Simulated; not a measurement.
# VF3K, r2SCAN0: a self-consistent calculation at fixed positions

Program: an electronic-structure code (development build), plane waves with its own PAW datasets. The cell is strained, with displaced atoms. It was generated, and needn't be a real material.

## Input

Lengths are in Å, energies in eV and positions fractional. Keys for the starting density, mixing and convergence are left out.

```yaml
crystal:
  lattice:
    - [3.955527, 0.000701, -0.153854]
    - [0.000701, 4.162539, -0.149308]
    - [-0.153854, -0.149308, 3.881235]
  atoms:
    - { symbol: V, position: [0.464413, 0.480739, 0.519909], spin: 2.0 }
    - { symbol: F, position: [0.504497, 0.522845, 0.983118] }
    - { symbol: F, position: [0.990573, 0.469386, 0.499656] }
    - { symbol: F, position: [0.514415, 0.020679, 0.533714] }
    - { symbol: K, position: [0.964717, 0.976648, 0.988101] }
kpoints:
  mp_grid: { grid: [3, 3, 3], shift: [0, 0, 0] }
magnetization:
  spin_polarized: true
scf:
  occupations: { method: fermi_dirac, width: 0.037 }
hamiltonian:
  pseudopotentials: { kind: paw }
  xc: r2scan0
basis:
  ecutwfc: 500
```

## Result

The hybrid ran on the mesh above. Its free energy and density were then corrected to a 5×4×5 mesh, by adding the change that an r2SCAN run showed between the two meshes.

- Free energy: -6892.5557 eV per cell, -1378.5111 eV per atom (its zero depends on the PAW datasets)
- Valence electrons: 43
- k-points at the start of the run: 14
- Spin: collinear
- Total spin moment of the cell: about 3.0 μB

Electrons near each atom are the smooth valence density's integral over a sphere (radii in Å: V 1.40, F 0.96, K 1.40). The spheres may overlap, only waves up to 11 Å⁻¹ are summed, and the values aren't ionic charges. The spin moments are the program's own, from other spheres that don't overlap.

| Atom | Electrons | Spin moment, μB |
|---|---|---|
| V 1 | 13.10 | 2.00 |
| F 2 | 6.87 | 0.04 |
| F 3 | 6.85 | 0.04 |
| F 4 | 6.82 | 0.03 |
| K 5 | 7.88 | 0.00 |

Long-wave Fourier components of the smooth valence density, as its integral over the cell times exp(-iG·r), in electrons:

| h k l | d, Å | Re | Im |
|---|---|---|---|
| 0 1 0 | 4.154 | -9.77 | -1.40 |
| 1 0 0 | 3.946 | -9.67 | 0.30 |
| 0 0 1 | 3.865 | -9.57 | 3.60 |
| 0 1 -1 | 2.940 | 7.60 | 4.36 |
| 1 0 -1 | 2.876 | 7.08 | 4.60 |
| 1 -1 0 | 2.867 | 7.55 | 2.34 |
| 1 1 0 | 2.855 | 6.97 | 3.41 |
| 0 1 1 | 2.730 | 7.32 | 3.98 |
| 1 0 1 | 2.659 | 6.59 | -0.20 |
| 1 1 -1 | 2.425 | 11.6 | -2.31 |
| 1 -1 -1 | 2.309 | 10.8 | -0.99 |
| 1 -1 1 | 2.296 | 10.5 | 0.32 |
| 1 1 1 | 2.187 | 9.46 | -1.00 |
| 0 2 0 | 2.077 | 21.0 | 1.67 |

This state isn't known to be the ground state. A hybrid can settle in a wrong state on a partly filled d or f shell, so these values are doubtful.
